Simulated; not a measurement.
# O, PBE: a self-consistent calculation at fixed positions

Program: an electronic-structure code (development build), plane waves with its own PAW datasets. The system is an isolated atom, molecule or cluster in a periodic box.

## Input

Lengths are in Å, energies in eV and positions fractional. Keys for the starting density, mixing and convergence are left out.

```yaml
crystal:
  lattice:
    - [7.661718, 0.0, 0.0]
    - [0.0, 7.164996, 0.0]
    - [0.0, 0.0, 5.8628]
  atoms:
    - { symbol: O, position: [0.898591, 0.546552, 0.130232] }
kpoints:
  mp_grid: { grid: [1, 1, 1], shift: [0.0, 0.0, 0.0] }
magnetization:
  spin_polarized: false
scf:
  occupations: { method: fermi_dirac }
  lower_state_search: "off"
hamiltonian:
  pseudopotentials: { kind: paw }
  xc: pbe
basis:
  ecutwfc: 420
```

## Result

- Free energy: -560.3328 eV per cell, -560.3328 eV per atom (its zero depends on the PAW datasets)
- Energy extrapolated to zero smearing: -560.1419 eV per cell
- Valence electrons: 6
- k-points at the start of the run: 1
- Spin: not polarised

Electrons near each atom are the smooth valence density's integral over a sphere (radii in Å: O 0.95). The spheres may overlap, only waves up to 11 Å⁻¹ are summed, and the values aren't ionic charges.

| Atom | Electrons |
|---|---|
| O 1 | 5.00 |

Long-wave Fourier components of the smooth valence density, as its integral over the cell times exp(-iG·r), in electrons:

| h k l | d, Å | Re | Im |
|---|---|---|---|
| 1 0 0 | 7.662 | 4.54 | 3.36 |
| 0 1 0 | 7.165 | -5.36 | 1.62 |
| 0 0 1 | 5.863 | 3.71 | -3.96 |
| 1 1 0 | 5.233 | -4.98 | -1.79 |
| 1 -1 0 | 5.233 | -3.16 | -4.24 |
| 1 0 1 | 4.656 | 5.04 | -0.92 |
| 1 0 -1 | 4.656 | 0.59 | 5.09 |
| 0 1 1 | 4.537 | -2.26 | 4.55 |
| 0 1 -1 | 4.537 | -4.39 | -2.55 |
| 1 1 1 | 3.904 | -4.27 | 2.19 |
| 1 1 -1 | 3.904 | -1.91 | -4.41 |
| 1 -1 1 | 3.904 | -4.77 | -0.53 |
| 1 -1 -1 | 3.904 | 0.85 | -4.73 |
| 2 0 0 | 3.831 | 1.39 | 4.56 |

This state isn't known to be the ground state.
